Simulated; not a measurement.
# Au10Mn2As4, r2SCAN: a self-consistent calculation at fixed positions

Program: an electronic-structure code (development build), plane waves with its own PAW datasets. The cell is a known structure type with other elements put in, at an estimated volume. It was generated, and needn't be a real material.

## Input

Lengths are in Å, energies in eV and positions fractional. Keys for the starting density, mixing and convergence are left out.

```yaml
crystal:
  lattice:
    - [4.53112603, 0.0, 0.0]
    - [-2.26556252, 3.92407154, 0.0]
    - [0.0, 0.0, 15.81807009]
  atoms:
    - { symbol: Au, position: [0.3333, 0.6667, 0.5498] }
    - { symbol: Au, position: [0.6666, 0.3333, 0.0498] }
    - { symbol: Au, position: [0.3333, 0.6667, 0.9502] }
    - { symbol: Au, position: [0.6667, 0.3334, 0.4502] }
    - { symbol: Au, position: [0.0, 0.0, 0.1457] }
    - { symbol: Au, position: [0.0, 0.0, 0.6457] }
    - { symbol: Au, position: [0.0, 0.0, 0.3543] }
    - { symbol: Au, position: [0.0, 0.0, 0.8543] }
    - { symbol: Au, position: [0.3333, 0.6667, 0.75] }
    - { symbol: Au, position: [0.6666, 0.3333, 0.25] }
    - { symbol: Mn, position: [0.3333, 0.6667, 0.25] }
    - { symbol: Mn, position: [0.6666, 0.3333, 0.75] }
    - { symbol: As, position: [0.3333, 0.6667, 0.3729] }
    - { symbol: As, position: [0.6666, 0.3333, 0.8729] }
    - { symbol: As, position: [0.3333, 0.6667, 0.1271] }
    - { symbol: As, position: [0.6667, 0.3334, 0.6271] }
kpoints:
  mp_grid: { grid: [5, 5, 2], shift: [0.0, 0.0, 0.5] }
magnetization:
  spin_polarized: false
scf:
  occupations: { method: fermi_dirac }
  lower_state_search: "off"
hamiltonian:
  pseudopotentials: { kind: paw }
  xc: r2scan
basis:
  ecutwfc: 500
```

## Result

- Free energy: -158889.8782 eV per cell, -9930.6174 eV per atom (its zero depends on the PAW datasets)
- Energy extrapolated to zero smearing: -158889.6614 eV per cell
- Valence electrons: 280
- k-points at the start of the run: 25
- Spin: not polarised

Electrons near each atom are the smooth valence density's integral over a sphere (radii in Å: Au 1.40, Mn 1.40, As 1.40). The spheres may overlap, only waves up to 11 Å⁻¹ are summed, and the values aren't ionic charges.

| Atom | Electrons |
|---|---|
| Au 1 | 17.78 |
| Au 2 | 17.78 |
| Au 3 | 17.78 |
| Au 4 | 17.78 |
| Au 5 | 17.87 |
| Au 6 | 17.87 |
| Au 7 | 17.87 |
| Au 8 | 17.87 |
| Au 9 | 17.90 |
| Au 10 | 17.90 |
| Mn 11 | 15.87 |
| Mn 12 | 15.87 |
| As 13 | 14.70 |
| As 14 | 14.70 |
| As 15 | 14.70 |
| As 16 | 14.70 |

Long-wave Fourier components of the smooth valence density, as its integral over the cell times exp(-iG·r), in electrons:

| h k l | d, Å | Re | Im |
|---|---|---|---|
| 0 0 2 | 7.909 | -25.9 | 0.00 |
| 0 0 4 | 3.954 | -25.2 | 0.00 |
| 0 1 0 | 3.924 | -21.0 | 0.01 |
| 1 0 0 | 3.924 | -21.1 | -0.02 |
| 1 -1 0 | 3.924 | -21.1 | -0.02 |
| 0 1 1 | 3.809 | 9.99 | -0.01 |
| 0 1 -1 | 3.809 | -9.97 | 0.00 |
| 1 0 1 | 3.809 | -10.0 | -0.01 |
| 1 0 -1 | 3.809 | 9.97 | -0.01 |
| 1 -1 1 | 3.809 | 9.98 | 0.00 |
| 1 -1 -1 | 3.809 | -9.98 | 0.00 |
| 0 1 2 | 3.515 | -9.77 | 0.00 |
| 0 1 -2 | 3.515 | -9.77 | 0.00 |
| 1 0 2 | 3.515 | -9.76 | 0.00 |

This state isn't known to be the ground state.
